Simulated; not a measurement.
# TmPb3, PBE: a self-consistent calculation at fixed positions

Program: an electronic-structure code (development build), plane waves with its own PAW datasets. The cell is strained, with displaced atoms. It was generated, and needn't be a real material.

## Input

Lengths are in Å, energies in eV and positions fractional. Keys for the starting density, mixing and convergence are left out.

```yaml
crystal:
  lattice:
    - [4.792404, -0.011156, -0.00431]
    - [-0.011156, 4.793999, -0.005016]
    - [-0.00431, -0.005016, 4.803178]
  atoms:
    - { symbol: Tm, position: [0.994695, 0.012136, 0.984128] }
    - { symbol: Pb, position: [0.983217, 0.536111, 0.50603] }
    - { symbol: Pb, position: [0.48997, 0.017979, 0.481069] }
    - { symbol: Pb, position: [0.514248, 0.485225, 0.015809] }
kpoints:
  mp_grid: { grid: [4, 4, 4], shift: [0.5, 0.5, 0.0] }
magnetization:
  spin_polarized: false
scf:
  occupations: { method: fermi_dirac }
  lower_state_search: "off"
hamiltonian:
  pseudopotentials: { kind: paw }
  xc: pbe
basis:
  ecutwfc: 420
```

## Result

- Free energy: -48631.8674 eV per cell, -12157.9669 eV per atom (its zero depends on the PAW datasets)
- Energy extrapolated to zero smearing: -48631.6896 eV per cell
- Valence electrons: 65
- k-points at the start of the run: 32
- Spin: not polarised

Electrons near each atom are the smooth valence density's integral over a sphere (radii in Å: Tm 1.40, Pb 1.40). The spheres may overlap, only waves up to 11 Å⁻¹ are summed, and the values aren't ionic charges.

| Atom | Electrons |
|---|---|
| Tm 1 | 20.90 |
| Pb 2 | 12.07 |
| Pb 3 | 12.06 |
| Pb 4 | 12.08 |

Long-wave Fourier components of the smooth valence density, as its integral over the cell times exp(-iG·r), in electrons:

| h k l | d, Å | Re | Im |
|---|---|---|---|
| 0 0 1 | 4.803 | 8.59 | 0.01 |
| 0 1 0 | 4.794 | 8.84 | -1.26 |
| 1 0 0 | 4.792 | 8.63 | 2.05 |
| 1 -1 0 | 3.397 | 8.72 | -3.90 |
| 0 1 -1 | 3.397 | 8.33 | -4.20 |
| 1 0 -1 | 3.396 | 8.40 | -2.87 |
| 0 1 1 | 3.389 | 8.05 | -1.80 |
| 1 0 1 | 3.389 | 8.24 | 4.77 |
| 1 1 0 | 3.381 | 8.42 | 0.75 |
| 1 -1 1 | 2.774 | 34.4 | 5.21 |
| 1 -1 -1 | 2.773 | 35.1 | 2.45 |
| 1 1 -1 | 2.768 | 35.2 | -3.16 |
| 1 1 1 | 2.761 | 35.3 | -0.41 |
| 0 0 2 | 2.402 | 30.1 | 2.47 |

This state isn't known to be the ground state.
